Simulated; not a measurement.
# C5N2SiH8, r2SCAN: a self-consistent calculation at fixed positions

Program: an electronic-structure code (development build), plane waves with its own PAW datasets. The system is an isolated atom, molecule or cluster in a periodic box.

## Input

Lengths are in Å, energies in eV and positions fractional. Keys for the starting density, mixing and convergence are left out.

```yaml
crystal:
  lattice:
    - [16.266444, 0.0, 0.0]
    - [0.0, 15.365647, 0.0]
    - [0.0, 0.0, 16.028953]
  atoms:
    - { symbol: C, position: [0.481779268, 0.563902614, 0.497421268] }
    - { symbol: "N", position: [0.500104651, 0.638138479, 0.455841931] }
    - { symbol: "N", position: [0.566545124, 0.639121747, 0.40290877] }
    - { symbol: C, position: [0.612357485, 0.570447526, 0.388751768] }
    - { symbol: C, position: [0.594746006, 0.488138358, 0.430746027] }
    - { symbol: C, position: [0.528066225, 0.488993387, 0.486964929] }
    - { symbol: C, position: [0.511465325, 0.407761259, 0.534199999] }
    - { symbol: Si, position: [0.391019759, 0.566772029, 0.57268606] }
    - { symbol: H, position: [0.659106321, 0.569092077, 0.345944477] }
    - { symbol: H, position: [0.632246784, 0.436436524, 0.419959083] }
    - { symbol: H, position: [0.503134551, 0.416075436, 0.598282548] }
    - { symbol: H, position: [0.45311405, 0.379214781, 0.513262244] }
    - { symbol: H, position: [0.557881608, 0.360878253, 0.523041678] }
    - { symbol: H, position: [0.420679599, 0.580242127, 0.654055523] }
    - { symbol: H, position: [0.340893679, 0.636429474, 0.548581648] }
    - { symbol: H, position: [0.348068009, 0.485763104, 0.566020517] }
kpoints:
  mp_grid: { grid: [1, 1, 1], shift: [0.0, 0.0, 0.0] }
magnetization:
  spin_polarized: false
scf:
  occupations: { method: methfessel_paxton, width: 0.1533 }
  lower_state_search: "off"
hamiltonian:
  pseudopotentials: { kind: paw }
  xc: r2scan
basis:
  ecutwfc: 500
```

## Result

- Free energy: -2792.3610 eV per cell, -174.5226 eV per atom (its zero depends on the PAW datasets)
- Energy extrapolated to zero smearing: -2792.3610 eV per cell
- Valence electrons: 42
- k-points at the start of the run: 1
- Spin: not polarised

Electrons near each atom are the smooth valence density's integral over a sphere (radii in Å: C 1.06, N 1.02, Si 1.40, H 0.66). The spheres may overlap, only waves up to 11 Å⁻¹ are summed, and the values aren't ionic charges.

| Atom | Electrons |
|---|---|
| C 1 | 4.73 |
| N 2 | 5.37 |
| N 3 | 5.46 |
| C 4 | 4.86 |
| C 5 | 4.64 |
| C 6 | 4.76 |
| C 7 | 4.79 |
| Si 8 | 4.32 |
| H 9 | 0.96 |
| H 10 | 0.97 |
| H 11 | 0.94 |
| H 12 | 0.87 |
| H 13 | 0.92 |
| H 14 | 0.78 |
| H 15 | 0.78 |
| H 16 | 0.77 |

Long-wave Fourier components of the smooth valence density, as its integral over the cell times exp(-iG·r), in electrons:

| h k l | d, Å | Re | Im |
|---|---|---|---|
| 1 0 0 | 16.266 | -36.4 | 4.34 |
| 0 0 1 | 16.029 | -37.0 | -5.27 |
| 0 1 0 | 15.366 | -34.4 | 9.08 |
| 1 0 1 | 11.417 | 38.9 | 1.11 |
| 1 0 -1 | 11.417 | 25.8 | -7.68 |
| 1 1 0 | 11.170 | 29.2 | -11.2 |
| 1 -1 0 | 11.170 | 29.9 | 3.84 |
| 0 1 1 | 11.092 | 34.3 | -3.40 |
| 0 1 -1 | 11.092 | 26.3 | -11.2 |
| 1 1 1 | 9.164 | -35.5 | 8.18 |
| 1 1 -1 | 9.164 | -17.1 | 9.71 |
| 1 -1 1 | 9.164 | -28.1 | -8.85 |
| 1 -1 -1 | 9.164 | -24.5 | 2.28 |
| 2 0 0 | 8.133 | 23.2 | -7.64 |

This state isn't known to be the ground state.
